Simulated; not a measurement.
# TmPd5, r2SCAN: a self-consistent calculation at fixed positions

Program: an electronic-structure code (development build), plane waves with its own PAW datasets. The cell is a known structure type with other elements put in, at an estimated volume. It was generated, and needn't be a real material.

## Input

Lengths are in Å, energies in eV and positions fractional. Keys for the starting density, mixing and convergence are left out.

```yaml
crystal:
  lattice:
    - [0.0, 3.478766, 3.478766]
    - [3.478766, 0.0, 3.478766]
    - [3.478766, 3.478766, 0.0]
  atoms:
    - { symbol: Tm, position: [0.0, 0.0, 0.0] }
    - { symbol: Pd, position: [0.625, 0.625, 0.625] }
    - { symbol: Pd, position: [0.125, 0.625, 0.625] }
    - { symbol: Pd, position: [0.625, 0.625, 0.125] }
    - { symbol: Pd, position: [0.625, 0.125, 0.625] }
    - { symbol: Pd, position: [0.25, 0.25, 0.25] }
kpoints:
  mp_grid: { grid: [5, 5, 5], shift: [0.0, 0.0, 0.0] }
magnetization:
  spin_polarized: false
scf:
  occupations: { method: fermi_dirac }
  lower_state_search: standard
hamiltonian:
  pseudopotentials: { kind: paw }
  xc: r2scan
basis:
  ecutwfc: 500
```

## Result

- Free energy: -47851.1868 eV per cell, -7975.1978 eV per atom (its zero depends on the PAW datasets)
- Energy extrapolated to zero smearing: -47850.9700 eV per cell
- Valence electrons: 113
- k-points at the start of the run: 63 (the crystal's symmetry wasn't imposed)
- Spin: not polarised

Electrons near each atom are the smooth valence density's integral over a sphere (radii in Å: Tm 1.40, Pd 1.40). The spheres may overlap, only waves up to 11 Å⁻¹ are summed, and the values aren't ionic charges.

| Atom | Electrons |
|---|---|
| Tm 1 | 21.17 |
| Pd 2 | 17.95 |
| Pd 3 | 17.95 |
| Pd 4 | 17.95 |
| Pd 5 | 17.95 |
| Pd 6 | 17.41 |

Long-wave Fourier components of the smooth valence density, as its integral over the cell times exp(-iG·r), in electrons:

| h k l | d, Å | Re | Im |
|---|---|---|---|
| 0 0 1 | 4.017 | -1.59 | 5.74 |
| 0 1 0 | 4.017 | -1.59 | 5.74 |
| 1 0 0 | 4.017 | -1.59 | 5.74 |
| 1 1 1 | 4.017 | -1.59 | -5.74 |
| 0 1 1 | 3.479 | 4.05 | 0.00 |
| 1 0 1 | 3.479 | 4.05 | 0.00 |
| 1 1 0 | 3.479 | 4.05 | 0.00 |
| 1 2 1 | 2.460 | 23.5 | 0.00 |
| 2 1 1 | 2.460 | 23.5 | 0.00 |
| 0 1 -1 | 2.460 | 23.5 | 0.00 |
| 1 0 -1 | 2.460 | 23.5 | 0.00 |
| 1 1 2 | 2.460 | 23.5 | 0.00 |
| 1 -1 0 | 2.460 | 23.5 | 0.00 |
| 0 1 2 | 2.098 | 23.4 | 19.2 |

This state isn't known to be the ground state.
